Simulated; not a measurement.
# CsS, r2SCAN: a self-consistent calculation at fixed positions

Program: an electronic-structure code (development build), plane waves with its own PAW datasets. The system is an isolated atom, molecule or cluster in a periodic box.

## Input

Lengths are in Å, energies in eV and positions fractional. Keys for the starting density, mixing and convergence are left out.

```yaml
crystal:
  lattice:
    - [10.357804, 0.0, 0.0]
    - [0.0, 10.440315, 0.0]
    - [0.0, 0.0, 12.100083]
  atoms:
    - { symbol: Cs, position: [0.421980581, 0.5559818, 0.614640092], spin: 1.5 }
    - { symbol: S, position: [0.578019419, 0.4440182, 0.385359908], spin: 1.5 }
kpoints:
  mp_grid: { grid: [1, 1, 1], shift: [0.0, 0.0, 0.0] }
magnetization:
  spin_polarized: true
scf:
  occupations: { method: gaussian, width: 0.088 }
hamiltonian:
  pseudopotentials: { kind: paw }
  xc: r2scan
basis:
  ecutwfc: 500
```

## Result

- Free energy: -6591.0362 eV per cell, -3295.5181 eV per atom (its zero depends on the PAW datasets)
- Energy extrapolated to zero smearing: -6591.0362 eV per cell
- Valence electrons: 15
- k-points at the start of the run: 1
- Spin: collinear
- Total spin moment of the cell: about 1.0 μB

Electrons near each atom are the smooth valence density's integral over a sphere (radii in Å: Cs 1.40, S 1.32). The spheres may overlap, only waves up to 11 Å⁻¹ are summed, and the values aren't ionic charges. The spin moments are the program's own, from other spheres that don't overlap.

| Atom | Electrons | Spin moment, μB |
|---|---|---|
| Cs 1 | 6.67 | 0.00 |
| S 2 | 4.97 | 0.84 |

Long-wave Fourier components of the smooth valence density, as its integral over the cell times exp(-iG·r), in electrons:

| h k l | d, Å | Re | Im |
|---|---|---|---|
| 0 0 1 | 12.100 | -10.6 | 0.94 |
| 0 1 0 | 10.440 | -13.0 | 0.47 |
| 1 0 0 | 10.358 | -12.1 | -0.66 |
| 0 1 1 | 7.905 | 6.24 | -1.12 |
| 0 1 -1 | 7.905 | 12.1 | 0.49 |
| 1 0 1 | 7.869 | 12.6 | -0.33 |
| 1 0 -1 | 7.869 | 4.60 | 1.20 |
| 1 1 0 | 7.353 | 12.7 | 0.17 |
| 1 -1 0 | 7.353 | 8.41 | 1.01 |
| 1 1 1 | 6.284 | -10.0 | 0.67 |
| 1 1 -1 | 6.284 | -7.87 | -0.88 |
| 1 -1 1 | 6.284 | -11.7 | -0.16 |
| 1 -1 -1 | 6.284 | -0.15 | -1.20 |
| 0 0 2 | 6.050 | 1.55 | -1.23 |

This state isn't known to be the ground state.
